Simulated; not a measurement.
# CrF6K2Na, r2SCAN: a self-consistent calculation at fixed positions

Program: an electronic-structure code (development build), plane waves with its own PAW datasets. The cell is strained, with displaced atoms. It was generated, and needn't be a real material.

## Input

Lengths are in Å, energies in eV and positions fractional. Keys for the starting density, mixing and convergence are left out.

```yaml
crystal:
  lattice:
    - [-0.115048, 4.203447, 4.309927]
    - [4.008373, 0.113704, 4.081174]
    - [4.131527, 4.097848, -0.009449]
  atoms:
    - { symbol: Cr, position: [0.011776, 0.002651, 0.993892] }
    - { symbol: F, position: [0.756782, 0.237154, 0.241777] }
    - { symbol: F, position: [0.218238, 0.767135, 0.240146] }
    - { symbol: F, position: [0.219482, 0.782605, 0.76963] }
    - { symbol: F, position: [0.756544, 0.237244, 0.768634] }
    - { symbol: F, position: [0.224823, 0.227116, 0.771872] }
    - { symbol: F, position: [0.769989, 0.766502, 0.244834] }
    - { symbol: K, position: [0.25555, 0.244709, 0.234574] }
    - { symbol: K, position: [0.746232, 0.720379, 0.75896] }
    - { symbol: Na, position: [0.50559, 0.491448, 0.508574] }
kpoints:
  mp_grid: { grid: [4, 4, 4], shift: [0.0, 0.0, 0.0] }
magnetization:
  spin_polarized: false
scf:
  occupations: { method: fermi_dirac, width: 0.0575 }
  lower_state_search: "off"
hamiltonian:
  pseudopotentials: { kind: paw }
  xc: r2scan
basis:
  ecutwfc: 500
```

## Result

- Free energy: -12825.6321 eV per cell, -1282.5632 eV per atom (its zero depends on the PAW datasets)
- Energy extrapolated to zero smearing: -12825.5195 eV per cell
- Valence electrons: 83
- k-points at the start of the run: 36
- Spin: not polarised

Electrons near each atom are the smooth valence density's integral over a sphere (radii in Å: Cr 1.40, F 0.96, K 1.40, Na 1.40). The spheres may overlap, only waves up to 11 Å⁻¹ are summed, and the values aren't ionic charges.

| Atom | Electrons |
|---|---|
| Cr 1 | 14.43 |
| F 2 | 6.74 |
| F 3 | 6.77 |
| F 4 | 6.77 |
| F 5 | 6.75 |
| F 6 | 6.77 |
| F 7 | 6.74 |
| K 8 | 7.81 |
| K 9 | 7.82 |
| Na 10 | 8.57 |

Long-wave Fourier components of the smooth valence density, as its integral over the cell times exp(-iG·r), in electrons:

| h k l | d, Å | Re | Im |
|---|---|---|---|
| 1 0 0 | 4.950 | 8.28 | -0.19 |
| 0 0 1 | 4.786 | 8.14 | 0.68 |
| 1 1 1 | 4.774 | 9.38 | -0.26 |
| 0 1 0 | 4.602 | 7.22 | -0.83 |
| 1 1 0 | 4.191 | 18.6 | -1.63 |
| 0 1 1 | 4.122 | 18.6 | -1.14 |
| 1 0 1 | 4.090 | 18.3 | -1.84 |
| 1 0 -1 | 3.027 | 15.4 | -1.96 |
| 2 1 1 | 3.007 | 15.7 | -1.14 |
| 1 1 2 | 2.909 | 14.8 | 0.48 |
| 1 -1 0 | 2.897 | 15.1 | -4.71 |
| 1 2 1 | 2.858 | 14.9 | 2.84 |
| 0 1 -1 | 2.852 | 14.5 | -0.14 |
| 2 1 0 | 2.597 | 1.54 | -1.09 |

This state isn't known to be the ground state.
